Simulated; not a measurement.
# O6Na4K2Si2, revPBE: a self-consistent calculation at fixed positions

Program: an electronic-structure code (development build), plane waves with its own PAW datasets. The cell is a known structure type with other elements put in, at an estimated volume. It was generated, and needn't be a real material.

## Input

Lengths are in Å, energies in eV and positions fractional. Keys for the starting density, mixing and convergence are left out.

```yaml
crystal:
  lattice:
    - [6.225236, 0.0, 0.0]
    - [0.0, 5.774759, 0.0]
    - [0.0, 0.0, 5.739711]
  atoms:
    - { symbol: O, position: [0.25, 0.75, 0.0428] }
    - { symbol: O, position: [0.75, 0.25, 0.9572] }
    - { symbol: Na, position: [0.48, 0.75, 0.371] }
    - { symbol: Na, position: [0.02, 0.75, 0.371] }
    - { symbol: Na, position: [0.98, 0.25, 0.629] }
    - { symbol: Na, position: [0.52, 0.25, 0.629] }
    - { symbol: O, position: [0.25, 0.9623, 0.652] }
    - { symbol: O, position: [0.25, 0.5377, 0.652] }
    - { symbol: O, position: [0.75, 0.0377, 0.348] }
    - { symbol: O, position: [0.75, 0.4623, 0.348] }
    - { symbol: K, position: [0.75, 0.75, 0.9177] }
    - { symbol: K, position: [0.25, 0.25, 0.0823] }
    - { symbol: Si, position: [0.25, 0.75, 0.7948] }
    - { symbol: Si, position: [0.75, 0.25, 0.2052] }
kpoints:
  mp_grid: { grid: [3, 3, 3], shift: [0.5, 0.5, 0.5] }
magnetization:
  spin_polarized: false
scf:
  occupations: { method: methfessel_paxton, width: 0.2365 }
  lower_state_search: "off"
hamiltonian:
  pseudopotentials: { kind: paw }
  xc: revpbe
basis:
  ecutwfc: 420
```

## Result

- Free energy: -13728.1156 eV per cell, -980.5797 eV per atom (its zero depends on the PAW datasets)
- Energy extrapolated to zero smearing: -13728.1156 eV per cell
- Valence electrons: 98
- k-points at the start of the run: 8
- Spin: not polarised

Electrons near each atom are the smooth valence density's integral over a sphere (radii in Å: O 0.95, Na 1.40, K 1.40, Si 1.40). The spheres may overlap, only waves up to 11 Å⁻¹ are summed, and the values aren't ionic charges.

| Atom | Electrons |
|---|---|
| O 1 | 5.96 |
| O 2 | 5.96 |
| Na 3 | 8.42 |
| Na 4 | 8.42 |
| Na 5 | 8.42 |
| Na 6 | 8.42 |
| O 7 | 5.92 |
| O 8 | 5.92 |
| O 9 | 5.92 |
| O 10 | 5.92 |
| K 11 | 7.89 |
| K 12 | 7.89 |
| Si 13 | 9.01 |
| Si 14 | 9.01 |

Long-wave Fourier components of the smooth valence density, as its integral over the cell times exp(-iG·r), in electrons:

| h k l | d, Å | Re | Im |
|---|---|---|---|
| 0 0 1 | 5.740 | -10.0 | 0.00 |
| 1 1 0 | 4.234 | 10.5 | 0.00 |
| 1 -1 0 | 4.234 | -10.5 | 0.00 |
| 1 0 1 | 4.220 | 9.34 | 0.00 |
| 1 0 -1 | 4.220 | -9.34 | 0.00 |
| 0 1 1 | 4.071 | 10.4 | 0.00 |
| 0 1 -1 | 4.071 | -10.4 | 0.00 |
| 1 1 1 | 3.407 | -4.57 | 0.00 |
| 1 1 -1 | 3.407 | -4.57 | 0.00 |
| 1 -1 1 | 3.407 | 4.57 | 0.00 |
| 1 -1 -1 | 3.407 | 4.57 | 0.00 |
| 2 0 0 | 3.113 | -14.5 | 0.00 |
| 0 2 0 | 2.887 | -30.7 | 0.00 |
| 0 0 2 | 2.870 | 3.98 | 0.00 |

This state isn't known to be the ground state.
